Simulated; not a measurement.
# Mo2In2Si2, PBE: a self-consistent calculation at fixed positions

Program: an electronic-structure code (development build), plane waves with its own PAW datasets. The cell is a known structure type with other elements put in, at an estimated volume. It was generated, and needn't be a real material.

## Input

Lengths are in Å, energies in eV and positions fractional. Keys for the starting density, mixing and convergence are left out.

```yaml
crystal:
  lattice:
    - [3.759511, 0.0, 0.0]
    - [1.879756, -8.184428, 0.0]
    - [0.0, 0.0, -3.630761]
  atoms:
    - { symbol: Mo, position: [0.0891, 0.8218, 0.75] }
    - { symbol: Mo, position: [0.9109, 0.1782, 0.25] }
    - { symbol: In, position: [0.304, 0.392, 0.75] }
    - { symbol: In, position: [0.696, 0.608, 0.25] }
    - { symbol: Si, position: [0.465, 0.07, 0.75] }
    - { symbol: Si, position: [0.535, 0.93, 0.25] }
kpoints:
  mp_grid: { grid: [5, 3, 5], shift: [0.5, 0.0, 0.0] }
magnetization:
  spin_polarized: false
scf:
  occupations: { method: fermi_dirac }
  lower_state_search: "off"
hamiltonian:
  pseudopotentials: { kind: paw }
  xc: pbe
basis:
  ecutwfc: 420
```

## Result

- Free energy: -22377.0415 eV per cell, -3729.5069 eV per atom (its zero depends on the PAW datasets)
- Energy extrapolated to zero smearing: -22376.9488 eV per cell
- Valence electrons: 62
- k-points at the start of the run: 24
- Spin: not polarised

Electrons near each atom are the smooth valence density's integral over a sphere (radii in Å: Mo 1.40, In 1.40, Si 1.40). The spheres may overlap, only waves up to 11 Å⁻¹ are summed, and the values aren't ionic charges.

| Atom | Electrons |
|---|---|
| Mo 1 | 12.46 |
| Mo 2 | 12.46 |
| In 3 | 11.48 |
| In 4 | 11.48 |
| Si 5 | 3.99 |
| Si 6 | 3.99 |

Long-wave Fourier components of the smooth valence density, as its integral over the cell times exp(-iG·r), in electrons:

| h k l | d, Å | Re | Im |
|---|---|---|---|
| 0 1 0 | 8.184 | -1.27 | 0.00 |
| 0 2 0 | 4.092 | -5.70 | 0.00 |
| 1 0 0 | 3.664 | 6.46 | 0.00 |
| 1 1 0 | 3.664 | 6.46 | 0.00 |
| 0 1 1 | 3.319 | -3.81 | 0.00 |
| 0 1 -1 | 3.319 | 3.81 | 0.00 |
| 1 2 0 | 3.096 | 9.58 | 0.00 |
| 1 -1 0 | 3.096 | 9.58 | 0.00 |
| 0 3 0 | 2.728 | -6.86 | 0.00 |
| 0 2 1 | 2.716 | -23.1 | 0.00 |
| 0 2 -1 | 2.716 | 23.1 | 0.00 |
| 1 0 1 | 2.579 | 19.4 | 0.00 |
| 1 0 -1 | 2.579 | -19.4 | 0.00 |
| 1 1 1 | 2.579 | -19.4 | 0.00 |

This state isn't known to be the ground state.
